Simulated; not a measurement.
# HgN3H9, r2SCAN: a self-consistent calculation at fixed positions

Program: an electronic-structure code (development build), plane waves with its own PAW datasets. The system is an isolated atom, molecule or cluster in a periodic box.

## Input

Lengths are in Å, energies in eV and positions fractional. Keys for the starting density, mixing and convergence are left out.

```yaml
crystal:
  lattice:
    - [15.492399, 0.0, 0.0]
    - [0.0, 15.492399, 0.0]
    - [0.0, 0.0, 15.492399]
  atoms:
    - { symbol: Hg, position: [0.5, 0.5, 0.5] }
    - { symbol: "N", position: [0.627474265, 0.5, 0.5] }
    - { symbol: H, position: [0.651176211, 0.5, 0.561424403] }
    - { symbol: H, position: [0.651176211, 0.446804907, 0.469287798] }
    - { symbol: H, position: [0.651176211, 0.553195093, 0.469287798] }
    - { symbol: "N", position: [0.436262867, 0.610395952, 0.5] }
    - { symbol: H, position: [0.424411894, 0.630922439, 0.561424403] }
    - { symbol: H, position: [0.470480197, 0.657519986, 0.469287798] }
    - { symbol: H, position: [0.378343592, 0.604324892, 0.469287798] }
    - { symbol: "N", position: [0.436262867, 0.389604048, 0.5] }
    - { symbol: H, position: [0.424411894, 0.369077561, 0.561424403] }
    - { symbol: H, position: [0.378343592, 0.395675108, 0.469287798] }
    - { symbol: H, position: [0.470480197, 0.342480014, 0.469287798] }
kpoints:
  mp_grid: { grid: [1, 1, 1], shift: [0.0, 0.0, 0.0] }
magnetization:
  spin_polarized: true
scf:
  occupations: { method: gaussian, width: 0.0129 }
hamiltonian:
  pseudopotentials: { kind: paw }
  xc: r2scan
total_charge: -1
basis:
  ecutwfc: 500
```

## Result

- Free energy: -15123.6714 eV per cell, -1163.3593 eV per atom (its zero depends on the PAW datasets)
- Energy extrapolated to zero smearing: -15123.6714 eV per cell
- Valence electrons: 45
- k-points at the start of the run: 1
- Spin: collinear, with every site's spin moment under 0.01 μB

Electrons near each atom are the smooth valence density's integral over a sphere (radii in Å: Hg 1.40, N 1.02, H 0.66). The spheres may overlap, only waves up to 11 Å⁻¹ are summed, and the values aren't ionic charges.

| Atom | Electrons |
|---|---|
| Hg 1 | 19.25 |
| N 2 | 5.60 |
| H 3 | 0.95 |
| H 4 | 0.95 |
| H 5 | 0.95 |
| N 6 | 5.60 |
| H 7 | 0.95 |
| H 8 | 0.95 |
| H 9 | 0.95 |
| N 10 | 5.60 |
| H 11 | 0.95 |
| H 12 | 0.95 |
| H 13 | 0.95 |

Long-wave Fourier components of the smooth valence density, as its integral over the cell times exp(-iG·r), in electrons:

| h k l | d, Å | Re | Im |
|---|---|---|---|
| 0 0 1 | 15.492 | -43.0 | -0.04 |
| 0 1 0 | 15.492 | -39.4 | 0.00 |
| 1 0 0 | 15.492 | -39.3 | -0.51 |
| 0 1 1 | 10.955 | 37.9 | 0.00 |
| 0 1 -1 | 10.955 | 37.9 | 0.00 |
| 1 0 1 | 10.955 | 38.0 | 0.49 |
| 1 0 -1 | 10.955 | 37.8 | 0.51 |
| 1 1 0 | 10.955 | 34.6 | -0.95 |
| 1 -1 0 | 10.955 | 34.6 | -0.95 |
| 1 1 1 | 8.944 | -33.5 | 0.95 |
| 1 1 -1 | 8.944 | -33.4 | 0.89 |
| 1 -1 1 | 8.944 | -33.5 | 0.95 |
| 1 -1 -1 | 8.944 | -33.4 | 0.89 |
| 0 0 2 | 7.746 | 39.0 | 0.15 |

This state isn't known to be the ground state.
